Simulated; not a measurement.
# KCd3P3, B3LYP: a self-consistent calculation at fixed positions

Program: an electronic-structure code (development build), plane waves with its own PAW datasets. The cell is a crystal's, with a point defect. It was generated, and needn't be a real material.

## Input

Lengths are in Å, energies in eV and positions fractional. Keys for the starting density, mixing and convergence are left out.

```yaml
crystal:
  lattice:
    - [4.277096, 0.016212, -0.017395]
    - [-2.124508, 3.65825, 0.012607]
    - [-2.180993, 1.226242, 11.422649]
  atoms:
    - { symbol: K, position: [0.483383, 0.509056, 0.516759] }
    - { symbol: Cd, position: [0.041338, 0.910452, 0.257469] }
    - { symbol: Cd, position: [0.01634, 0.188367, 0.733293] }
    - { symbol: Cd, position: [0.305577, 0.71309, 0.906883] }
    - { symbol: P, position: [0.238473, 0.729242, 0.698285] }
    - { symbol: P, position: [0.753583, 0.272655, 0.317697] }
    - { symbol: P, position: [0.073443, 0.124677, 0.980928] }
kpoints:
  mp_grid: { grid: [3, 4, 1], shift: [0, 0, 0] }
magnetization:
  spin_polarized: false
scf:
  occupations: { method: fermi_dirac }
hamiltonian:
  pseudopotentials: { kind: paw }
  xc: b3lyp
basis:
  ecutwfc: 420
```

## Result

The hybrid ran on the mesh above. Its free energy and density were then corrected to a 5×5×2 mesh, by adding the change that a BLYP run showed between the two meshes.

- Free energy: -28625.5468 eV per cell, -4089.3638 eV per atom (its zero depends on the PAW datasets)
- Valence electrons: 84
- k-points at the start of the run: 7
- Spin: not polarised

Electrons near each atom are the smooth valence density's integral over a sphere (radii in Å: K 1.40, Cd 1.40, P 1.39). The spheres may overlap, only waves up to 11 Å⁻¹ are summed, and the values aren't ionic charges.

| Atom | Electrons |
|---|---|
| K 1 | 7.88 |
| Cd 2 | 18.80 |
| Cd 3 | 19.22 |
| Cd 4 | 19.05 |
| P 5 | 5.30 |
| P 6 | 4.43 |
| P 7 | 4.43 |

Long-wave Fourier components of the smooth valence density, as its integral over the cell times exp(-iG·r), in electrons:

| h k l | d, Å | Re | Im |
|---|---|---|---|
| 0 0 1 | 11.412 | 5.97 | 12.2 |
| 0 0 2 | 5.706 | -22.6 | 14.1 |
| 0 0 3 | 3.804 | 5.90 | 17.8 |
| 1 0 0 | 3.683 | 21.1 | -21.4 |
| 1 -1 -1 | 3.664 | 16.2 | 15.3 |
| 0 1 0 | 3.645 | 10.0 | 7.35 |
| 1 0 -1 | 3.627 | -9.07 | -9.44 |
| 1 -1 0 | 3.594 | 7.65 | 12.0 |
| 0 1 1 | 3.587 | 12.8 | 2.08 |
| 1 0 1 | 3.394 | 10.9 | -14.2 |
| 1 -1 -2 | 3.393 | -7.01 | 15.4 |
| 0 1 -1 | 3.368 | -5.78 | 20.1 |
| 1 0 -2 | 3.268 | -42.4 | 3.31 |
| 0 1 2 | 3.235 | -34.5 | 7.65 |

This state isn't known to be the ground state.
